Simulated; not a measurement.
# Se4Cm2, r2SCAN: a self-consistent calculation at fixed positions

Program: an electronic-structure code (development build), plane waves with its own PAW datasets. The cell is strained, with displaced atoms. It was generated, and needn't be a real material.

## Input

Lengths are in Å, energies in eV and positions fractional. Keys for the starting density, mixing and convergence are left out.

```yaml
crystal:
  lattice:
    - [4.039945, 0.011877, -0.003762]
    - [0.011877, 4.098452, -0.024749]
    - [-0.007686, -0.050567, 8.345193]
  atoms:
    - { symbol: Se, position: [0.029888, 0.00588, 0.011015] }
    - { symbol: Se, position: [0.506574, 0.462657, 0.988798] }
    - { symbol: Se, position: [0.466011, 0.972275, 0.629179] }
    - { symbol: Se, position: [0.935977, 0.468128, 0.350266] }
    - { symbol: Cm, position: [0.428513, 0.941654, 0.277594] }
    - { symbol: Cm, position: [0.046078, 0.438597, 0.769168] }
kpoints:
  mp_grid: { grid: [5, 5, 2], shift: [0.0, 0.5, 0.5] }
magnetization:
  spin_polarized: true
scf:
  occupations: { method: fermi_dirac, width: 0.0847 }
hamiltonian:
  pseudopotentials: { kind: paw }
  xc: r2scan
basis:
  ecutwfc: 500
```

## Result

- Free energy: -54320.0954 eV per cell, -9053.3492 eV per atom (its zero depends on the PAW datasets)
- Energy extrapolated to zero smearing: -54320.0785 eV per cell
- Valence electrons: 100
- k-points at the start of the run: 25
- Spin: collinear
- Total spin moment of the cell: about 13.6 μB

Electrons near each atom are the smooth valence density's integral over a sphere (radii in Å: Se 1.40, Cm 1.40). The spheres may overlap, only waves up to 11 Å⁻¹ are summed, and the values aren't ionic charges. The spin moments are the program's own, from other spheres that don't overlap.

| Atom | Electrons | Spin moment, μB |
|---|---|---|
| Se 1 | 15.17 | -0.09 |
| Se 2 | 15.19 | -0.08 |
| Se 3 | 15.16 | -0.05 |
| Se 4 | 15.19 | -0.04 |
| Cm 5 | 15.35 | 6.66 |
| Cm 6 | 15.46 | 6.53 |

Long-wave Fourier components of the smooth valence density, as its integral over the cell times exp(-iG·r), in electrons:

| h k l | d, Å | Re | Im |
|---|---|---|---|
| 0 0 1 | 8.345 | 9.88 | -1.08 |
| 0 0 2 | 4.172 | -2.98 | 6.66 |
| 0 1 0 | 4.098 | 0.45 | -3.99 |
| 1 0 0 | 4.040 | -0.20 | -8.38 |
| 0 1 -1 | 3.696 | -9.06 | -0.39 |
| 0 1 1 | 3.661 | 0.91 | -8.59 |
| 1 0 -1 | 3.639 | 0.53 | -3.69 |
| 1 0 1 | 3.634 | 8.44 | -1.03 |
| 0 1 -2 | 2.942 | -0.78 | 20.8 |
| 0 1 2 | 2.906 | 7.04 | -24.7 |
| 1 0 -2 | 2.905 | 1.24 | -12.6 |
| 1 0 2 | 2.900 | -8.03 | 19.9 |
| 1 1 0 | 2.885 | -13.3 | -18.0 |
| 1 -1 0 | 2.869 | -16.5 | -2.10 |

This state isn't known to be the ground state. An open f shell has many self-consistent states, and a run often ends in a higher one.
